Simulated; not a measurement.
# Fe4P2O10, PBE +U: a self-consistent calculation at fixed positions

Program: an electronic-structure code (development build), plane waves with its own PAW datasets. The cell is strained, with displaced atoms. It was generated, and needn't be a real material.

## Input

Lengths are in Å, energies in eV and positions fractional. Keys for the starting density, mixing and convergence are left out.

```yaml
crystal:
  lattice:
    - [0.043746, 5.487131, -0.086906]
    - [5.560748, 0.043746, -0.023818]
    - [2.830049, 2.86688, -6.370589]
  atoms:
    - { symbol: Fe, position: [0.503776, 0.505948, 0.998213], spin: 4.0 }
    - { symbol: Fe, position: [0.509594, 0.989135, 0.498049], spin: -4.0 }
    - { symbol: Fe, position: [0.001337, 0.500033, 0.000581], spin: 4.0 }
    - { symbol: Fe, position: [0.505213, 0.496878, 0.50193], spin: -4.0 }
    - { symbol: P, position: [0.870095, 0.128888, 0.755559] }
    - { symbol: P, position: [0.122022, 0.873653, 0.251465] }
    - { symbol: O, position: [0.306079, 0.808644, 0.38756] }
    - { symbol: O, position: [0.818806, 0.81377, 0.880315] }
    - { symbol: O, position: [0.810182, 0.817366, 0.382558] }
    - { symbol: O, position: [0.806448, 0.30056, 0.887435] }
    - { symbol: O, position: [0.692374, 0.188058, 0.614524] }
    - { symbol: O, position: [0.18913, 0.698541, 0.118577] }
    - { symbol: O, position: [0.183242, 0.181306, 0.61782] }
    - { symbol: O, position: [0.197861, 0.192376, 0.110784] }
    - { symbol: O, position: [0.623441, 0.376449, 0.247226] }
    - { symbol: O, position: [0.376746, 0.629809, 0.746504] }
kpoints:
  mp_grid: { grid: [4, 4, 3], shift: [0.5, 0.5, 0.0] }
magnetization:
  spin_polarized: true
scf:
  occupations: { method: gaussian, width: 0.0693 }
hamiltonian:
  pseudopotentials: { kind: paw }
  xc: pbe
  hubbard:
    projectors: all-electron-ortho-atomic
    sites:
      - { species: Fe, l: d, u_eff: 2.7 }
      - { species: O, l: p, u_eff: 5.84 }
basis:
  ecutwfc: 420
```

## Result

- Free energy: -25084.7500 eV per cell, -1567.7969 eV per atom (its zero depends on the PAW datasets)
- Energy extrapolated to zero smearing: -25084.7499 eV per cell
- Valence electrons: 134
- k-points at the start of the run: 24
- Spin: collinear
- Total spin moment of the cell: about 0.0 μB

Electrons near each atom are the smooth valence density's integral over a sphere (radii in Å: Fe 1.40, P 1.39, O 0.95). The spheres may overlap, only waves up to 11 Å⁻¹ are summed, and the values aren't ionic charges. The spin moments are the program's own, from other spheres that don't overlap.

| Atom | Electrons | Spin moment, μB |
|---|---|---|
| Fe 1 | 15.27 | 3.83 |
| Fe 2 | 15.38 | -3.82 |
| Fe 3 | 15.29 | 3.85 |
| Fe 4 | 15.24 | -3.77 |
| P 5 | 8.38 | 0.00 |
| P 6 | 8.22 | 0.00 |
| O 7 | 5.86 | -0.06 |
| O 8 | 5.92 | 0.06 |
| O 9 | 5.98 | -0.06 |
| O 10 | 5.94 | 0.05 |
| O 11 | 5.87 | -0.06 |
| O 12 | 5.92 | 0.05 |
| O 13 | 5.93 | -0.05 |
| O 14 | 5.89 | 0.06 |
| O 15 | 5.75 | 0.03 |
| O 16 | 5.76 | -0.02 |

Long-wave Fourier components of the smooth valence density, as its integral over the cell times exp(-iG·r), in electrons:

| h k l | d, Å | Re | Im |
|---|---|---|---|
| 0 0 1 | 6.313 | 0.07 | 0.26 |
| 0 1 1 | 5.104 | -23.2 | -0.74 |
| 1 0 1 | 5.090 | 23.1 | -0.88 |
| 0 1 0 | 5.073 | -21.6 | 1.24 |
| 1 0 0 | 4.973 | -22.4 | 1.43 |
| 1 1 1 | 3.936 | 0.20 | 0.70 |
| 1 -1 0 | 3.874 | 0.09 | 0.98 |
| 1 0 2 | 3.391 | -36.4 | 1.19 |
| 1 1 2 | 3.384 | -14.1 | -1.39 |
| 0 1 2 | 3.369 | -35.7 | 1.06 |
| 0 1 -1 | 3.342 | -36.1 | -0.86 |
| 1 -1 1 | 3.327 | -13.3 | -0.76 |
| 1 1 0 | 3.297 | 14.2 | -0.46 |
| 1 0 -1 | 3.289 | 35.6 | -0.98 |

This state isn't known to be the ground state.
